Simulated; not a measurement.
# Cu2S4, r2SCAN +U: a self-consistent calculation at fixed positions

Program: an electronic-structure code (development build), plane waves with its own PAW datasets. The cell is a known structure type with other elements put in, at an estimated volume. It was generated, and needn't be a real material. It carries a charge of +1 e.

## Input

Lengths are in Å, energies in eV and positions fractional. Keys for the starting density, mixing and convergence are left out.

```yaml
crystal:
  lattice:
    - [3.35271627, 0.0, 5.80906604]
    - [-1.67635814, 2.90353846, 0.0]
    - [3.35271627, 0.0, -5.80906604]
  atoms:
    - { symbol: Cu, position: [0.0, 0.0, 0.0], spin: 0.0 }
    - { symbol: Cu, position: [0.5, 0.0, 0.5], spin: -1.97 }
    - { symbol: S, position: [0.29165, 0.6667, 0.04165] }
    - { symbol: S, position: [0.79165, 0.6667, 0.54165] }
    - { symbol: S, position: [0.20835, 0.3333, 0.45835] }
    - { symbol: S, position: [0.70835, 0.3333, 0.95835] }
kpoints:
  mp_grid: { grid: [4, 6, 4], shift: [0.5, 0.5, 0.5] }
magnetization:
  spin_polarized: true
scf:
  occupations: { method: gaussian, width: 0.0169 }
  lower_state_search: "off"
hamiltonian:
  pseudopotentials: { kind: paw }
  xc: r2scan
  hubbard:
    projectors: all-electron-ortho-atomic
    sites: [{ species: Cu, l: d, u: 6.05, j: 0.73 }]
total_charge: 1
basis:
  ecutwfc: 500
```

## Result

- Free energy: -16888.0604 eV per cell, -2814.6767 eV per atom (its zero depends on the PAW datasets)
- Valence electrons: 61
- Spin: collinear
- Total spin moment of the cell: about -0.5 μB

Electrons near each atom are the smooth valence density's integral over a sphere (radii in Å: Cu 1.40, S 1.32). The spheres may overlap, only waves up to 11 Å⁻¹ are summed, and the values aren't ionic charges. The spin moments are the program's own, from other spheres that don't overlap.

| Atom | Electrons | Spin moment, μB |
|---|---|---|
| Cu 1 | 18.62 | -0.05 |
| Cu 2 | 18.62 | -0.05 |
| S 3 | 4.92 | -0.07 |
| S 4 | 4.92 | -0.07 |
| S 5 | 4.92 | -0.07 |
| S 6 | 4.92 | -0.07 |

Long-wave Fourier components of the smooth valence density, as the integral over the cell of the density times exp(-iG·r), in electrons:

| h k l | d, Å | Re | Im |
|---|---|---|---|
| 1 0 -1 | 5.809 | 34.9 | 0.00 |
| 2 0 -2 | 2.905 | 19.3 | 0.00 |
| 0 1 0 | 2.904 | 24.0 | 0.00 |
| 1 -1 1 | 2.904 | 23.9 | 0.00 |
| 1 0 1 | 2.904 | 23.9 | 0.00 |
| 1 1 -1 | 2.597 | 33.4 | 0.00 |
| 1 -1 -1 | 2.597 | 20.6 | 0.00 |
| 2 -1 0 | 2.597 | 33.3 | 0.00 |
| 0 1 -2 | 2.597 | 20.6 | 0.00 |
| 2 0 0 | 2.597 | 20.6 | 0.00 |
| 0 0 2 | 2.597 | 33.4 | 0.00 |
| 2 1 -2 | 2.054 | 25.0 | 0.00 |
| 2 -1 -2 | 2.054 | 24.8 | 0.00 |
| 3 -1 -1 | 2.054 | 25.0 | 0.00 |

This state isn't known to be the ground state.
